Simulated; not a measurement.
# Hg4Li2Cl10, a composed functional: a self-consistent calculation at fixed positions

Program: an electronic-structure code (development build), plane waves with its own PAW datasets. The cell is a known structure type with other elements put in, at an estimated volume, with no exact symmetry. It was generated, and needn't be a real material.

## Input

Lengths are in Å, energies in eV and positions fractional. Keys for the starting density, mixing and convergence are left out.

```yaml
crystal:
  lattice:
    - [7.58886837, 0.06559294, -0.02738287]
    - [0.08970835, 6.84307727, -0.13934894]
    - [-0.11820339, -0.20232242, 8.37634928]
  atoms:
    - { symbol: Hg, position: [0.509981, 0.992013, 0.188915] }
    - { symbol: Hg, position: [0.02566, 0.480934, 0.46738] }
    - { symbol: Hg, position: [0.567247, 0.036283, 0.712254] }
    - { symbol: Hg, position: [0.910754, 0.536334, 0.921099] }
    - { symbol: Li, position: [0.343985, 0.562809, 0.900126] }
    - { symbol: Li, position: [0.098467, 0.036139, 0.816507] }
    - { symbol: Cl, position: [0.513874, 0.505547, 0.43943] }
    - { symbol: Cl, position: [0.008216, 0.974377, 0.158397] }
    - { symbol: Cl, position: [0.145012, 0.725106, 0.714395] }
    - { symbol: Cl, position: [0.875544, 0.243309, 0.692179] }
    - { symbol: Cl, position: [0.694557, 0.7681, 0.444403] }
    - { symbol: Cl, position: [0.325944, 0.200038, 0.441192] }
    - { symbol: Cl, position: [0.186521, 0.679271, 0.153011] }
    - { symbol: Cl, position: [0.816742, 0.250317, 0.184879] }
    - { symbol: Cl, position: [0.331156, 0.236284, 0.928415] }
    - { symbol: Cl, position: [0.615914, 0.759627, 0.943913] }
kpoints:
  mp_grid: { grid: [3, 3, 2], shift: [0.0, 0.5, 0.5] }
magnetization:
  spin_polarized: false
scf:
  occupations: { method: fermi_dirac }
  lower_state_search: "off"
hamiltonian:
  pseudopotentials: { kind: paw }
  xc: { exchange: r2scan, correlation: pbe }
basis:
  ecutwfc: 500
```

## Result

- Free energy: -66559.6176 eV per cell, -4159.9761 eV per atom (its zero depends on the PAW datasets)
- Energy extrapolated to zero smearing: -66559.4603 eV per cell
- Valence electrons: 156
- k-points at the start of the run: 9
- Spin: not polarised

Electrons near each atom are the smooth valence density's integral over a sphere (radii in Å: Hg 1.40, Li 1.40, Cl 1.28). The spheres may overlap, only waves up to 11 Å⁻¹ are summed, and the values aren't ionic charges.

| Atom | Electrons |
|---|---|
| Hg 1 | 18.34 |
| Hg 2 | 18.38 |
| Hg 3 | 18.38 |
| Hg 4 | 18.39 |
| Li 5 | 2.74 |
| Li 6 | 2.69 |
| Cl 7 | 6.06 |
| Cl 8 | 6.08 |
| Cl 9 | 6.25 |
| Cl 10 | 6.20 |
| Cl 11 | 6.12 |
| Cl 12 | 6.10 |
| Cl 13 | 6.14 |
| Cl 14 | 6.11 |
| Cl 15 | 6.24 |
| Cl 16 | 6.21 |

Long-wave Fourier components of the smooth valence density, as its integral over the cell times exp(-iG·r), in electrons:

| h k l | d, Å | Re | Im |
|---|---|---|---|
| 0 0 1 | 8.370 | 3.79 | 3.74 |
| 1 0 0 | 7.586 | -0.16 | 10.3 |
| 0 1 0 | 6.837 | 0.25 | -0.13 |
| 1 0 -1 | 5.669 | 5.65 | -0.60 |
| 1 0 1 | 5.574 | -7.15 | 8.69 |
| 0 1 -1 | 5.414 | 6.71 | 13.8 |
| 0 1 1 | 5.184 | 11.2 | 3.81 |
| 1 1 0 | 5.133 | -51.3 | 5.24 |
| 1 -1 0 | 5.026 | -49.4 | 1.43 |
| 1 1 -1 | 4.465 | 7.31 | -0.46 |
| 1 -1 1 | 4.350 | 2.46 | -16.2 |
| 1 1 1 | 4.291 | -1.75 | -10.3 |
| 1 -1 -1 | 4.269 | -4.87 | -4.74 |
| 0 0 2 | 4.185 | -0.42 | 3.71 |

This state isn't known to be the ground state.
